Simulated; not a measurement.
# Ga2NiS4, PBE: a self-consistent calculation at fixed positions

Program: an electronic-structure code (development build), plane waves with its own PAW datasets. The cell is a known structure type with other elements put in, at an estimated volume. It was generated, and needn't be a real material.

## Input

Lengths are in Å, energies in eV and positions fractional. Keys for the starting density, mixing and convergence are left out.

```yaml
crystal:
  lattice:
    - [0.0, 5.446374, 0.0]
    - [5.446374, 0.0, 0.0]
    - [2.723187, 2.723187, -4.919905]
  atoms:
    - { symbol: Ga, position: [0.5, 0.5, 0.0] }
    - { symbol: Ga, position: [0.75, 0.25, 0.5] }
    - { symbol: Ni, position: [0.0, 0.0, 0.0] }
    - { symbol: S, position: [0.4, 0.41, 0.72] }
    - { symbol: S, position: [0.59, 0.12, 0.28] }
    - { symbol: S, position: [0.88, 0.87, 0.72] }
    - { symbol: S, position: [0.13, 0.6, 0.28] }
kpoints:
  mp_grid: { grid: [4, 4, 4], shift: [0.0, 0.0, 0.0] }
magnetization:
  spin_polarized: false
scf:
  occupations: { method: fermi_dirac, width: 0.0161 }
  lower_state_search: "off"
hamiltonian:
  pseudopotentials: { kind: paw }
  xc: pbe
basis:
  ecutwfc: 420
```

## Result

- Free energy: -17016.4474 eV per cell, -2430.9211 eV per atom (its zero depends on the PAW datasets)
- Energy extrapolated to zero smearing: -17016.4385 eV per cell
- Valence electrons: 68
- k-points at the start of the run: 14
- Spin: not polarised

Electrons near each atom are the smooth valence density's integral over a sphere (radii in Å: Ga 1.40, Ni 1.38, S 1.32). The spheres may overlap, only waves up to 11 Å⁻¹ are summed, and the values aren't ionic charges.

| Atom | Electrons |
|---|---|
| Ga 1 | 12.37 |
| Ga 2 | 12.51 |
| Ni 3 | 17.20 |
| S 4 | 5.36 |
| S 5 | 5.36 |
| S 6 | 5.36 |
| S 7 | 5.36 |

Long-wave Fourier components of the smooth valence density, as the integral over the cell of the density times exp(-iG·r), in electrons:

| h k l | d, Å | Re | Im |
|---|---|---|---|
| 0 0 1 | 4.920 | 12.6 | 0.00 |
| 0 1 0 | 4.765 | 3.92 | -10.4 |
| 0 1 1 | 4.765 | 3.92 | 10.4 |
| 1 0 0 | 4.765 | 3.92 | 10.4 |
| 1 0 1 | 4.765 | 3.92 | -10.4 |
| 1 1 1 | 3.851 | 15.0 | 0.00 |
| 1 -1 0 | 3.851 | 15.0 | 0.00 |
| 1 1 0 | 3.033 | 31.8 | 10.4 |
| 1 1 2 | 3.033 | 31.8 | -10.4 |
| 1 -1 1 | 3.033 | 31.8 | 10.4 |
| 1 -1 -1 | 3.033 | 31.8 | -10.4 |
| 0 1 2 | 2.810 | 5.20 | -8.74 |
| 0 1 -1 | 2.810 | 5.20 | 8.74 |
| 1 0 2 | 2.810 | 5.20 | 8.74 |

This state isn't known to be the ground state. Spin polarisation was switched off, and a magnetic state may lie much lower.
